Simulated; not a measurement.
# SiC3, r2SCAN: a self-consistent calculation at fixed positions

Program: an electronic-structure code (development build), plane waves with its own PAW datasets. The cell is a known structure type with other elements put in, then strained and with its atoms displaced. It was generated, and needn't be a real material.

## Input

Lengths are in Å, energies in eV and positions fractional. Keys for the starting density, mixing and convergence are left out.

```yaml
crystal:
  lattice:
    - [2.746389, 0.000144, 0.010831]
    - [0.000142, 2.722629, -0.006348]
    - [0.015369, -0.0091, 3.939809]
  atoms:
    - { symbol: Si, position: [0.456927, 0.024185, 0.119838] }
    - { symbol: C, position: [0.99442, 0.904728, 0.92091] }
    - { symbol: C, position: [0.990028, 0.493395, 0.673358] }
    - { symbol: C, position: [0.428209, 0.509722, 0.373468] }
kpoints:
  mp_grid: { grid: [7, 7, 5], shift: [0.5, 0.0, 0.5] }
magnetization:
  spin_polarized: false
scf:
  occupations: { method: fermi_dirac, width: 0.0181 }
  lower_state_search: "off"
hamiltonian:
  pseudopotentials: { kind: paw }
  xc: r2scan
basis:
  ecutwfc: 500
```

## Result

- Free energy: -1387.8607 eV per cell, -346.9652 eV per atom (its zero depends on the PAW datasets)
- Energy extrapolated to zero smearing: -1387.8605 eV per cell
- Valence electrons: 16
- k-points at the start of the run: 123
- Spin: not polarised

Electrons near each atom are the smooth valence density's integral over a sphere (radii in Å: Si 1.40, C 1.06). The spheres may overlap, only waves up to 11 Å⁻¹ are summed, and the values aren't ionic charges.

| Atom | Electrons |
|---|---|
| Si 1 | 6.57 |
| C 2 | 4.80 |
| C 3 | 3.99 |
| C 4 | 4.39 |

Long-wave Fourier components of the smooth valence density, as its integral over the cell times exp(-iG·r), in electrons:

| h k l | d, Å | Re | Im |
|---|---|---|---|
| 0 0 1 | 3.940 | 0.60 | 0.41 |
| 1 0 0 | 2.746 | 1.35 | -1.04 |
| 0 1 0 | 2.723 | -1.36 | 1.23 |
| 1 0 1 | 2.261 | 0.94 | 3.94 |
| 1 0 -1 | 2.245 | 2.42 | -3.10 |
| 0 1 -1 | 2.245 | 3.73 | 0.54 |
| 0 1 1 | 2.235 | 3.08 | 1.15 |
| 0 0 2 | 1.970 | 0.03 | 1.28 |
| 1 1 0 | 1.934 | 1.00 | 0.99 |
| 1 -1 0 | 1.933 | 0.96 | -0.14 |
| 1 -1 1 | 1.742 | 1.26 | -1.75 |
| 1 1 1 | 1.737 | 0.71 | -0.78 |
| 1 1 -1 | 1.734 | 0.53 | 1.31 |
| 1 -1 -1 | 1.730 | 0.08 | 0.32 |

This state isn't known to be the ground state.
